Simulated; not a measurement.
# N4Bi4Ca12, LDA: a self-consistent calculation at fixed positions

Program: an electronic-structure code (development build), plane waves with its own PAW datasets. The cell is strained, with displaced atoms. It was generated, and needn't be a real material.

## Input

Lengths are in Å, energies in eV and positions fractional. Keys for the starting density, mixing and convergence are left out.

```yaml
crystal:
  lattice:
    - [9.807429, 4.952809, -0.014878]
    - [0.018353, 9.868912, -0.010426]
    - [-0.004832, -0.005213, 4.939837]
  atoms:
    - { symbol: "N", position: [0.24938, 0.128305, 0.496153] }
    - { symbol: "N", position: [0.245692, 0.626495, 0.505756] }
    - { symbol: "N", position: [0.751136, 0.377903, 0.499502] }
    - { symbol: "N", position: [0.750564, 0.880946, 0.501253] }
    - { symbol: Bi, position: [0.994748, 0.999891, 0.989525] }
    - { symbol: Bi, position: [0.998855, 0.504186, 0.010061] }
    - { symbol: Bi, position: [0.50496, 0.251862, 0.012662] }
    - { symbol: Bi, position: [0.506968, 0.739214, 0.00235] }
    - { symbol: Ca, position: [0.993693, 0.258676, 0.507059] }
    - { symbol: Ca, position: [0.004997, 0.740458, 0.501494] }
    - { symbol: Ca, position: [0.49594, 0.002135, 0.507781] }
    - { symbol: Ca, position: [0.504617, 0.499675, 0.502769] }
    - { symbol: Ca, position: [0.254613, 0.368801, 0.497947] }
    - { symbol: Ca, position: [0.248407, 0.876734, 0.48391] }
    - { symbol: Ca, position: [0.749638, 0.12053, 0.498459] }
    - { symbol: Ca, position: [0.745936, 0.628804, 0.501811] }
    - { symbol: Ca, position: [0.248375, 0.128411, 0.006779] }
    - { symbol: Ca, position: [0.250243, 0.624497, 0.000734] }
    - { symbol: Ca, position: [0.748725, 0.37598, 0.995081] }
    - { symbol: Ca, position: [0.749689, 0.874304, 0.000721] }
kpoints:
  mp_grid: { grid: [2, 2, 4], shift: [0.0, 0.5, 0.5] }
magnetization:
  spin_polarized: false
scf:
  occupations: { method: fermi_dirac }
  lower_state_search: "off"
hamiltonian:
  pseudopotentials: { kind: paw }
  xc: lda
basis:
  ecutwfc: 420
```

## Result

- Free energy: -71133.3441 eV per cell, -3556.6672 eV per atom (its zero depends on the PAW datasets)
- Energy extrapolated to zero smearing: -71133.3433 eV per cell
- Valence electrons: 200
- k-points at the start of the run: 8
- Spin: not polarised

Electrons near each atom are the smooth valence density's integral over a sphere (radii in Å: N 1.02, Bi 1.40, Ca 1.40). The spheres may overlap, only waves up to 11 Å⁻¹ are summed, and the values aren't ionic charges.

| Atom | Electrons |
|---|---|
| N 1 | 4.70 |
| N 2 | 4.69 |
| N 3 | 4.70 |
| N 4 | 4.69 |
| Bi 5 | 12.99 |
| Bi 6 | 13.01 |
| Bi 7 | 13.01 |
| Bi 8 | 13.01 |
| Ca 9 | 8.54 |
| Ca 10 | 8.56 |
| Ca 11 | 8.53 |
| Ca 12 | 8.54 |
| Ca 13 | 8.54 |
| Ca 14 | 8.51 |
| Ca 15 | 8.55 |
| Ca 16 | 8.53 |
| Ca 17 | 8.52 |
| Ca 18 | 8.52 |
| Ca 19 | 8.54 |
| Ca 20 | 8.53 |

Long-wave Fourier components of the smooth valence density, as its integral over the cell times exp(-iG·r), in electrons:

| h k l | d, Å | Re | Im |
|---|---|---|---|
| 1 0 0 | 9.798 | -0.21 | 1.75 |
| 1 1 0 | 8.827 | 0.11 | 0.73 |
| 0 1 0 | 8.801 | -1.68 | 0.02 |
| 2 1 0 | 5.456 | -0.16 | 1.80 |
| 1 -1 0 | 5.438 | 0.75 | -0.57 |
| 0 0 1 | 4.940 | -2.60 | -1.10 |
| 1 2 0 | 4.934 | -2.60 | 1.80 |
| 2 0 0 | 4.899 | -2.71 | -1.35 |
| 1 0 -1 | 4.414 | 1.48 | 0.16 |
| 2 2 0 | 4.414 | -0.66 | 0.31 |
| 1 0 1 | 4.407 | -1.19 | 2.10 |
| 0 2 0 | 4.401 | -0.17 | -2.04 |
| 1 1 -1 | 4.316 | 0.85 | -0.54 |
| 0 1 -1 | 4.309 | -0.38 | -0.09 |

This state isn't known to be the ground state.
